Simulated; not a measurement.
# F2Ag2Ta, PBE: a self-consistent calculation at fixed positions

Program: an electronic-structure code (development build), plane waves with its own PAW datasets. The cell is a known structure type with other elements put in, then strained and with its atoms displaced. It was generated, and needn't be a real material.

## Input

Lengths are in Å, energies in eV and positions fractional. Keys for the starting density, mixing and convergence are left out.

```yaml
crystal:
  lattice:
    - [0.006841, 3.774437, 0.001062]
    - [3.764756, 0.006841, 0.003696]
    - [1.881031, 1.88927, -4.854191]
  atoms:
    - { symbol: F, position: [0.409674, 0.418386, 0.223576] }
    - { symbol: F, position: [0.629304, 0.658848, 0.745963] }
    - { symbol: Ag, position: [0.763435, 0.207937, 0.543433] }
    - { symbol: Ag, position: [0.248989, 0.783976, 0.466632] }
    - { symbol: Ta, position: [0.028058, 0.012482, 0.964508] }
kpoints:
  mp_grid: { grid: [5, 5, 4], shift: [0.5, 0.0, 0.0] }
magnetization:
  spin_polarized: false
scf:
  occupations: { method: fermi_dirac }
  lower_state_search: "off"
hamiltonian:
  pseudopotentials: { kind: paw }
  xc: pbe
basis:
  ecutwfc: 420
```

## Result

- Free energy: -26722.2278 eV per cell, -5344.4456 eV per atom (its zero depends on the PAW datasets)
- Energy extrapolated to zero smearing: -26722.1724 eV per cell
- Valence electrons: 65
- k-points at the start of the run: 51
- Spin: not polarised

Electrons near each atom are the smooth valence density's integral over a sphere (radii in Å: F 0.96, Ag 1.40, Ta 1.40). The spheres may overlap, only waves up to 11 Å⁻¹ are summed, and the values aren't ionic charges.

| Atom | Electrons |
|---|---|
| F 1 | 6.67 |
| F 2 | 6.75 |
| Ag 3 | 18.52 |
| Ag 4 | 18.36 |
| Ta 5 | 10.73 |

Long-wave Fourier components of the smooth valence density, as its integral over the cell times exp(-iG·r), in electrons:

| h k l | d, Å | Re | Im |
|---|---|---|---|
| 0 0 1 | 4.857 | -20.8 | 3.21 |
| 1 0 0 | 3.519 | -0.12 | -0.34 |
| 1 0 1 | 3.518 | -8.31 | 1.18 |
| 0 1 0 | 3.513 | 5.94 | 1.55 |
| 0 1 1 | 3.508 | -0.87 | 2.33 |
| 1 1 1 | 2.670 | -7.62 | -1.79 |
| 1 -1 0 | 2.661 | -6.41 | 2.05 |
| 1 0 -1 | 2.458 | 14.0 | -3.16 |
| 0 1 -1 | 2.457 | 0.49 | -4.07 |
| 1 0 2 | 2.457 | 21.8 | 0.67 |
| 0 1 2 | 2.452 | 5.33 | 1.73 |
| 0 0 2 | 2.428 | 13.7 | -0.86 |
| 1 1 0 | 2.342 | 25.4 | -1.83 |
| 1 1 2 | 2.338 | 23.9 | -0.66 |

This state isn't known to be the ground state.
